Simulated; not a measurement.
# Se2O4Br2La2, a composed functional: a self-consistent calculation at fixed positions

Program: an electronic-structure code (development build), plane waves with its own PAW datasets. The cell is a known structure type with other elements put in, at an estimated volume. It was generated, and needn't be a real material.

## Input

Lengths are in Å, energies in eV and positions fractional. Keys for the starting density, mixing and convergence are left out.

```yaml
crystal:
  lattice:
    - [5.610479, 0.0, 0.0]
    - [2.80524, -6.237616, 0.0]
    - [0.0, 0.0, -5.492192]
  atoms:
    - { symbol: Se, position: [0.0796, 0.8408, 0.75] }
    - { symbol: Se, position: [0.9204, 0.1592, 0.25] }
    - { symbol: O, position: [0.247, 0.0, 0.0] }
    - { symbol: O, position: [0.753, 0.0, 0.5] }
    - { symbol: O, position: [0.753, 0.0, 0.0] }
    - { symbol: O, position: [0.247, 0.0, 0.5] }
    - { symbol: Br, position: [0.7456, 0.5088, 0.75] }
    - { symbol: Br, position: [0.2544, 0.4912, 0.25] }
    - { symbol: La, position: [0.3943, 0.2114, 0.75] }
    - { symbol: La, position: [0.6057, 0.7886, 0.25] }
kpoints:
  mp_grid: { grid: [2, 2, 2], shift: [0, 0, 0] }
magnetization:
  spin_polarized: false
scf:
  occupations: { method: fermi_dirac }
hamiltonian:
  pseudopotentials: { kind: paw }
  xc:
    exchange: pbe
    correlation: pbe
    exx: { coeff: 0.307, omega: 0.275 }
basis:
  ecutwfc: 420
```

## Result

The hybrid ran on the mesh above. Its free energy and density were then corrected to a 4×3×4 mesh, by adding the change that a PBE run showed between the two meshes.

- Free energy: -31294.8075 eV per cell, -3129.4808 eV per atom (its zero depends on the PAW datasets)
- Valence electrons: 92
- k-points at the start of the run: 6
- Spin: not polarised

Electrons near each atom are the smooth valence density's integral over a sphere (radii in Å: Se 1.40, O 0.95, Br 1.40, La 1.40). The spheres may overlap, only waves up to 11 Å⁻¹ are summed, and the values aren't ionic charges.

| Atom | Electrons |
|---|---|
| Se 1 | 14.69 |
| Se 2 | 14.69 |
| O 3 | 5.65 |
| O 4 | 5.65 |
| O 5 | 5.65 |
| O 6 | 5.65 |
| Br 7 | 6.13 |
| Br 8 | 6.13 |
| La 9 | 8.18 |
| La 10 | 8.18 |

Long-wave Fourier components of the smooth valence density, as its integral over the cell times exp(-iG·r), in electrons:

| h k l | d, Å | Re | Im |
|---|---|---|---|
| 0 1 0 | 6.238 | 30.7 | 0.00 |
| 1 0 0 | 5.117 | 12.4 | 0.00 |
| 1 1 0 | 5.117 | 12.4 | 0.00 |
| 0 1 1 | 4.122 | -9.98 | 0.00 |
| 0 1 -1 | 4.122 | 9.98 | 0.00 |
| 1 0 1 | 3.744 | 10.3 | 0.00 |
| 1 0 -1 | 3.744 | -10.3 | 0.00 |
| 1 1 1 | 3.744 | -10.3 | 0.00 |
| 1 1 -1 | 3.744 | 10.3 | 0.00 |
| 1 2 0 | 3.341 | 6.28 | 0.00 |
| 1 -1 0 | 3.341 | 6.28 | 0.00 |
| 0 2 0 | 3.119 | 8.20 | 0.00 |
| 1 2 1 | 2.854 | -32.5 | 0.00 |
| 1 2 -1 | 2.854 | 32.5 | 0.00 |

This state isn't known to be the ground state.
